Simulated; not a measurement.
# Au4Er2Si4, PBE +U: a self-consistent calculation at fixed positions

Program: an electronic-structure code (development build), plane waves with its own PAW datasets. The cell matches entry 1510395 of the Crystallography Open Database, at 1.023 times its volume per atom.

## Input

Lengths are in Å, energies in eV and positions fractional. Keys for the starting density, mixing and convergence are left out.

```yaml
crystal:
  lattice:
    - [0.0, 4.27666596, 0.0]
    - [2.13833298, -2.13833298, 5.12413912]
    - [-4.27666596, 0.0, 10.24827824]
  atoms:
    - { symbol: Au, position: [0.125, 0.25, 0.625] }
    - { symbol: Au, position: [0.625, 0.25, 0.125] }
    - { symbol: Au, position: [0.375, 0.75, 0.875] }
    - { symbol: Au, position: [0.875, 0.75, 0.375] }
    - { symbol: Er, position: [0.0, 0.0, 0.0] }
    - { symbol: Er, position: [0.5, 0.0, 0.5] }
    - { symbol: Si, position: [0.195, 0.39, 0.195] }
    - { symbol: Si, position: [0.695, 0.39, 0.695] }
    - { symbol: Si, position: [0.305, 0.61, 0.305] }
    - { symbol: Si, position: [0.805, 0.61, 0.805] }
kpoints:
  mp_grid: { grid: [5, 5, 3], shift: [0.0, 0.0, 0.0] }
magnetization:
  spin_polarized: true
scf:
  occupations: { method: fermi_dirac }
hamiltonian:
  pseudopotentials: { kind: paw }
  xc: pbe
  hubbard:
    projectors: all-electron-ortho-atomic
    sites: [{ species: Er, l: f, u_eff: 2.59 }]
basis:
  ecutwfc: 420
```

## Result

- Free energy: -79319.7080 eV per cell, -7931.9708 eV per atom (its zero depends on the PAW datasets)
- Energy extrapolated to zero smearing: -79319.6088 eV per cell
- Valence electrons: 136
- k-points at the start of the run: 24
- Spin: collinear
- Total spin moment of the cell: about 5.2 μB

Electrons near each atom are the smooth valence density's integral over a sphere (radii in Å: Au 1.40, Er 1.40, Si 1.40). The spheres may overlap, only waves up to 11 Å⁻¹ are summed, and the values aren't ionic charges. The spin moments are the program's own, from other spheres that don't overlap.

| Atom | Electrons | Spin moment, μB |
|---|---|---|
| Au 1 | 18.01 | 0.00 |
| Au 2 | 18.01 | 0.00 |
| Au 3 | 18.01 | 0.00 |
| Au 4 | 18.01 | 0.00 |
| Er 5 | 19.84 | 2.57 |
| Er 6 | 19.84 | 2.57 |
| Si 7 | 3.60 | 0.00 |
| Si 8 | 3.60 | 0.00 |
| Si 9 | 3.60 | 0.00 |
| Si 10 | 3.60 | 0.00 |

Long-wave Fourier components of the smooth valence density, as the integral over the cell of the density times exp(-iG·r), in electrons:

| h k l | d, Å | Re | Im |
|---|---|---|---|
| 0 1 2 | 5.124 | -24.6 | 0.00 |
| 0 0 2 | 3.947 | 27.6 | 0.00 |
| 0 1 0 | 3.947 | 27.6 | 0.00 |
| 1 0 1 | 3.947 | 27.6 | 0.00 |
| 1 -1 -1 | 3.947 | 27.6 | 0.00 |
| 1 0 -1 | 3.024 | -13.8 | 0.00 |
| 1 -1 1 | 3.024 | -13.8 | 0.00 |
| 0 1 4 | 2.669 | 27.9 | 0.00 |
| 0 2 2 | 2.669 | 27.8 | 0.00 |
| 1 1 3 | 2.669 | 27.8 | 0.00 |
| 1 -2 -3 | 2.669 | 27.8 | 0.00 |
| 1 0 3 | 2.604 | 67.3 | 0.00 |
| 1 1 1 | 2.604 | 67.3 | 0.00 |
| 1 -2 -1 | 2.604 | 67.3 | 0.00 |

This state isn't known to be the ground state. An open f shell has many self-consistent states, and a run often ends in a higher one.
